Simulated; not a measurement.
# Be4Re2B4, a composed functional: a self-consistent calculation at fixed positions

Program: an electronic-structure code (development build), plane waves with its own PAW datasets. The cell is a known structure type with other elements put in, at an estimated volume. It was generated, and needn't be a real material.

## Input

Lengths are in Å, energies in eV and positions fractional. Keys for the starting density, mixing and convergence are left out.

```yaml
crystal:
  lattice:
    - [5.341218, 0.0, 0.0]
    - [0.0, 5.341218, 0.0]
    - [0.0, 0.0, 2.887953]
  atoms:
    - { symbol: Be, position: [0.18, 0.68, 0.5] }
    - { symbol: Be, position: [0.32, 0.18, 0.5] }
    - { symbol: Be, position: [0.82, 0.32, 0.5] }
    - { symbol: Be, position: [0.68, 0.82, 0.5] }
    - { symbol: Re, position: [0.0, 0.0, 0.0] }
    - { symbol: Re, position: [0.5, 0.5, 0.0] }
    - { symbol: B, position: [0.389, 0.889, 0.0] }
    - { symbol: B, position: [0.111, 0.389, 0.0] }
    - { symbol: B, position: [0.611, 0.111, 0.0] }
    - { symbol: B, position: [0.889, 0.611, 0.0] }
kpoints:
  mp_grid: { grid: [2, 2, 4], shift: [0, 0, 0] }
magnetization:
  spin_polarized: false
scf:
  occupations: { method: gaussian, width: 0.0989 }
hamiltonian:
  pseudopotentials: { kind: paw }
  xc: { exchange: pbesol, correlation: pbesol, exx: { coeff: 0.212 } }
basis:
  ecutwfc: 420
```

## Result

The hybrid ran on the mesh above. Its free energy and density were then corrected to a 4×4×6 mesh, by adding the change that a PBEsol run showed between the two meshes.

- Free energy: -22510.7881 eV per cell, -2251.0788 eV per atom (its zero depends on the PAW datasets)
- Valence electrons: 50
- k-points at the start of the run: 9
- Spin: not polarised

Electrons near each atom are the smooth valence density's integral over a sphere (radii in Å: Be 1.31, Re 1.40, B 1.15). The spheres may overlap, only waves up to 11 Å⁻¹ are summed, and the values aren't ionic charges.

| Atom | Electrons |
|---|---|
| Be 1 | 2.71 |
| Be 2 | 2.71 |
| Be 3 | 2.71 |
| Be 4 | 2.71 |
| Re 5 | 14.34 |
| Re 6 | 14.34 |
| B 7 | 3.35 |
| B 8 | 3.35 |
| B 9 | 3.35 |
| B 10 | 3.35 |

Long-wave Fourier components of the smooth valence density, as its integral over the cell times exp(-iG·r), in electrons:

| h k l | d, Å | Re | Im |
|---|---|---|---|
| 1 1 0 | 3.777 | 15.3 | 0.00 |
| 1 -1 0 | 3.777 | 15.3 | 0.00 |
| 0 0 1 | 2.888 | 19.0 | 0.00 |
| 0 2 0 | 2.671 | 14.0 | 0.00 |
| 2 0 0 | 2.671 | 14.0 | 0.00 |
| 1 2 0 | 2.389 | 1.48 | 0.00 |
| 1 -2 0 | 2.389 | -1.48 | 0.00 |
| 2 1 0 | 2.389 | -1.48 | 0.00 |
| 2 -1 0 | 2.389 | 1.48 | 0.00 |
| 1 1 1 | 2.294 | 9.70 | 0.00 |
| 1 1 -1 | 2.294 | 9.70 | 0.00 |
| 1 -1 1 | 2.294 | 9.70 | 0.00 |
| 1 -1 -1 | 2.294 | 9.70 | 0.00 |
| 0 2 1 | 1.961 | 9.12 | 0.00 |

This state isn't known to be the ground state.
